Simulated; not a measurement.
# Re4Nb2S4, a composed functional: a self-consistent calculation at fixed positions

Program: an electronic-structure code (development build), plane waves with its own PAW datasets. The cell is a known structure type with other elements put in, at an estimated volume. It was generated, and needn't be a real material.

## Input

Lengths are in Å, energies in eV and positions fractional. Keys for the starting density, mixing and convergence are left out.

```yaml
crystal:
  lattice:
    - [5.863218, 0.0, 0.0]
    - [2.931609, -5.179113, 0.0]
    - [2.246197, 0.0, -5.833276]
  atoms:
    - { symbol: Re, position: [0.4291, 0.5846, 0.2347] }
    - { symbol: Re, position: [0.9863, 0.5846, 0.7653] }
    - { symbol: Re, position: [0.5709, 0.4154, 0.7653] }
    - { symbol: Re, position: [0.0137, 0.4154, 0.2347] }
    - { symbol: Nb, position: [0.1295, 0.741, 0.0] }
    - { symbol: Nb, position: [0.8705, 0.259, 0.0] }
    - { symbol: S, position: [0.8532, 0.0, 0.3242] }
    - { symbol: S, position: [0.1468, 0.0, 0.6758] }
    - { symbol: S, position: [0.6559, 0.0, 0.1477] }
    - { symbol: S, position: [0.3441, 0.0, 0.8523] }
kpoints:
  mp_grid: { grid: [3, 2, 2], shift: [0, 0, 0] }
magnetization:
  spin_polarized: false
scf:
  occupations: { method: gaussian, width: 0.0479 }
hamiltonian:
  pseudopotentials: { kind: paw }
  xc:
    exchange: hjs_pbesol
    correlation: pbesol
    exx: { coeff: 0.27, omega: 0.193 }
basis:
  ecutwfc: 420
```

## Result

The hybrid ran on the mesh above. Its free energy and density were then corrected to a 4×4×3 mesh, by adding the change that a PBEsol run showed between the two meshes.

- Free energy: -55672.7337 eV per cell, -5567.2734 eV per atom (its zero depends on the PAW datasets)
- Valence electrons: 110
- k-points at the start of the run: 8
- Spin: not polarised

Electrons near each atom are the smooth valence density's integral over a sphere (radii in Å: Re 1.40, Nb 1.40, S 1.32). The spheres may overlap, only waves up to 11 Å⁻¹ are summed, and the values aren't ionic charges.

| Atom | Electrons |
|---|---|
| Re 1 | 13.59 |
| Re 2 | 13.59 |
| Re 3 | 13.59 |
| Re 4 | 13.59 |
| Nb 5 | 12.84 |
| Nb 6 | 12.84 |
| S 7 | 6.01 |
| S 8 | 6.01 |
| S 9 | 5.99 |
| S 10 | 5.99 |

Long-wave Fourier components of the smooth valence density, as its integral over the cell times exp(-iG·r), in electrons:

| h k l | d, Å | Re | Im |
|---|---|---|---|
| 0 0 1 | 5.833 | 27.9 | 0.00 |
| 0 1 0 | 5.179 | -25.0 | 0.00 |
| 1 0 0 | 4.838 | 16.2 | 0.00 |
| 1 1 0 | 4.838 | 16.2 | 0.00 |
| 1 0 1 | 4.490 | 8.20 | 0.00 |
| 1 1 1 | 4.490 | 8.21 | 0.00 |
| 0 1 1 | 3.873 | -3.43 | 0.00 |
| 0 1 -1 | 3.873 | -3.43 | 0.00 |
| 1 0 -1 | 3.251 | 8.12 | 0.00 |
| 1 1 -1 | 3.251 | 8.11 | 0.00 |
| 1 0 2 | 2.946 | 5.78 | 0.00 |
| 1 1 2 | 2.946 | 5.79 | 0.00 |
| 1 2 0 | 2.920 | -14.1 | 0.00 |
| 1 -1 0 | 2.920 | -14.1 | 0.00 |

This state isn't known to be the ground state.
